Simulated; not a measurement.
# Rb4Si4H8, a composed functional: a self-consistent calculation at fixed positions

Program: an electronic-structure code (development build), plane waves with its own PAW datasets. The cell is a known structure type with other elements put in, then strained and with its atoms displaced. It was generated, and needn't be a real material.

## Input

Lengths are in Å, energies in eV and positions fractional. Keys for the starting density, mixing and convergence are left out.

```yaml
crystal:
  lattice:
    - [7.297522, -0.001171, -0.006844]
    - [-0.000704, 4.342506, -0.002778]
    - [-0.008765, -0.005914, 9.25347]
  atoms:
    - { symbol: Rb, position: [0.386369, 0.261795, 0.167496] }
    - { symbol: Rb, position: [0.105551, 0.73047, 0.673548] }
    - { symbol: Rb, position: [0.89013, 0.247851, 0.324563] }
    - { symbol: Rb, position: [0.611239, 0.762715, 0.833105] }
    - { symbol: Si, position: [0.438947, 0.25772, 0.526024] }
    - { symbol: Si, position: [0.056415, 0.754206, 0.033258] }
    - { symbol: Si, position: [0.930995, 0.247422, 0.958566] }
    - { symbol: Si, position: [0.569395, 0.75163, 0.474999] }
    - { symbol: H, position: [0.207848, 0.246718, 0.488394] }
    - { symbol: H, position: [0.281694, 0.762239, 0.983346] }
    - { symbol: H, position: [0.708976, 0.224702, 0.022883] }
    - { symbol: H, position: [0.781266, 0.751563, 0.520972] }
    - { symbol: H, position: [0.116066, 0.753538, 0.201205] }
    - { symbol: H, position: [0.401762, 0.239577, 0.694545] }
    - { symbol: H, position: [0.601226, 0.7551, 0.295503] }
    - { symbol: H, position: [0.908743, 0.24739, 0.780668] }
kpoints:
  mp_grid: { grid: [3, 4, 2], shift: [0.0, 0.0, 0.5] }
magnetization:
  spin_polarized: false
scf:
  occupations: { method: gaussian, width: 0.0452 }
  lower_state_search: "off"
hamiltonian:
  pseudopotentials: { kind: paw }
  xc: { exchange: pbe, correlation: pbe }
basis:
  ecutwfc: 420
```

## Result

- Free energy: -15737.5700 eV per cell, -983.5981 eV per atom (its zero depends on the PAW datasets)
- Energy extrapolated to zero smearing: -15737.5673 eV per cell
- Valence electrons: 60
- k-points at the start of the run: 12
- Spin: not polarised

Electrons near each atom are the smooth valence density's integral over a sphere (radii in Å: Rb 1.40, Si 1.40, H 0.66). The spheres may overlap, only waves up to 11 Å⁻¹ are summed, and the values aren't ionic charges.

| Atom | Electrons |
|---|---|
| Rb 1 | 7.49 |
| Rb 2 | 7.49 |
| Rb 3 | 7.49 |
| Rb 4 | 7.49 |
| Si 5 | 3.51 |
| Si 6 | 3.46 |
| Si 7 | 3.43 |
| Si 8 | 3.52 |
| H 9 | 0.64 |
| H 10 | 0.65 |
| H 11 | 0.63 |
| H 12 | 0.68 |
| H 13 | 0.67 |
| H 14 | 0.69 |
| H 15 | 0.65 |
| H 16 | 0.65 |

Long-wave Fourier components of the smooth valence density, as its integral over the cell times exp(-iG·r), in electrons:

| h k l | d, Å | Re | Im |
|---|---|---|---|
| 0 0 1 | 9.254 | 0.41 | 0.16 |
| 1 0 0 | 7.298 | 0.33 | 0.38 |
| 1 0 -1 | 5.735 | 0.32 | -0.35 |
| 1 0 1 | 5.725 | -0.18 | 0.21 |
| 0 0 2 | 4.627 | -4.21 | -0.40 |
| 0 1 0 | 4.343 | -0.24 | -0.09 |
| 0 1 -1 | 3.933 | 15.6 | 0.18 |
| 0 1 1 | 3.929 | -14.4 | 0.30 |
| 1 0 -2 | 3.911 | 12.0 | 0.10 |
| 1 0 2 | 3.904 | -13.9 | 0.00 |
| 1 -1 0 | 3.732 | -0.14 | 1.06 |
| 1 1 0 | 3.731 | -0.73 | 1.01 |
| 2 0 0 | 3.649 | 6.53 | -0.13 |
| 1 1 -1 | 3.463 | 0.20 | 1.25 |

This state isn't known to be the ground state.
